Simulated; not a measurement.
# K3CrF6, PBE +U: a self-consistent calculation at fixed positions

Program: an electronic-structure code (development build), plane waves with its own PAW datasets. The cell is a known structure type with other elements put in, at an estimated volume. It was generated, and needn't be a real material.

## Input

Lengths are in Å, energies in eV and positions fractional. Keys for the starting density, mixing and convergence are left out.

```yaml
crystal:
  lattice:
    - [0.0, 4.376773, 4.376773]
    - [4.376773, 0.0, 4.376773]
    - [4.376773, 4.376773, 0.0]
  atoms:
    - { symbol: K, position: [0.25, 0.25, 0.25] }
    - { symbol: K, position: [0.75, 0.75, 0.75] }
    - { symbol: K, position: [0.0, 0.0, 0.0] }
    - { symbol: Cr, position: [0.5, 0.5, 0.5] }
    - { symbol: F, position: [0.3076, 0.6924, 0.3076] }
    - { symbol: F, position: [0.3076, 0.6924, 0.6924] }
    - { symbol: F, position: [0.6924, 0.3076, 0.6924] }
    - { symbol: F, position: [0.6924, 0.3076, 0.3076] }
    - { symbol: F, position: [0.3076, 0.3076, 0.6924] }
    - { symbol: F, position: [0.6924, 0.6924, 0.3076] }
kpoints:
  mp_grid: { grid: [4, 4, 4], shift: [0.0, 0.0, 0.0] }
magnetization:
  spin_polarized: true
scf:
  occupations: { method: gaussian, width: 0.0211 }
hamiltonian:
  pseudopotentials: { kind: paw }
  xc: pbe
  hubbard:
    projectors: all-electron-ortho-atomic
    sites:
      - { species: Cr, l: d, u_eff: 3.87 }
      - { species: F, l: p, u_eff: 0.0 }
    v: [{ species: [Cr, F], l: [d, p], v: 1.14, r_cut: 2.021 }]
basis:
  ecutwfc: 420
```

## Result

- Free energy: -12846.4945 eV per cell, -1284.6495 eV per atom (its zero depends on the PAW datasets)
- Energy extrapolated to zero smearing: -12846.4945 eV per cell
- Valence electrons: 83
- k-points at the start of the run: 8
- Spin: collinear
- Total spin moment of the cell: about 3.0 μB

Electrons near each atom are the smooth valence density's integral over a sphere (radii in Å: K 1.40, Cr 1.40, F 0.96). The spheres may overlap, only waves up to 11 Å⁻¹ are summed, and the values aren't ionic charges. The spin moments are the program's own, from other spheres that don't overlap.

| Atom | Electrons | Spin moment, μB |
|---|---|---|
| K 1 | 7.78 | 0.01 |
| K 2 | 7.78 | 0.01 |
| K 3 | 7.85 | 0.00 |
| Cr 4 | 18.43 | 2.06 |
| F 5 | 6.85 | 0.03 |
| F 6 | 6.85 | 0.03 |
| F 7 | 6.85 | 0.03 |
| F 8 | 6.85 | 0.03 |
| F 9 | 6.85 | 0.03 |
| F 10 | 6.85 | 0.03 |

Long-wave Fourier components of the smooth valence density, as its integral over the cell times exp(-iG·r), in electrons:

| h k l | d, Å | Re | Im |
|---|---|---|---|
| 0 0 1 | 5.054 | -18.6 | 0.00 |
| 0 1 0 | 5.054 | -18.6 | 0.00 |
| 1 0 0 | 5.054 | -18.6 | 0.00 |
| 1 1 1 | 5.054 | -18.6 | 0.00 |
| 0 1 1 | 4.377 | 20.6 | 0.00 |
| 1 0 1 | 4.377 | 20.6 | 0.00 |
| 1 1 0 | 4.377 | 20.6 | 0.00 |
| 0 1 -1 | 3.095 | 19.4 | 0.00 |
| 1 0 -1 | 3.095 | 19.4 | 0.00 |
| 1 1 2 | 3.095 | 19.4 | 0.00 |
| 1 2 1 | 3.095 | 19.4 | 0.00 |
| 1 -1 0 | 3.095 | 19.4 | 0.00 |
| 2 1 1 | 3.095 | 19.4 | 0.00 |
| 0 1 2 | 2.639 | -2.24 | 0.00 |

This state isn't known to be the ground state.
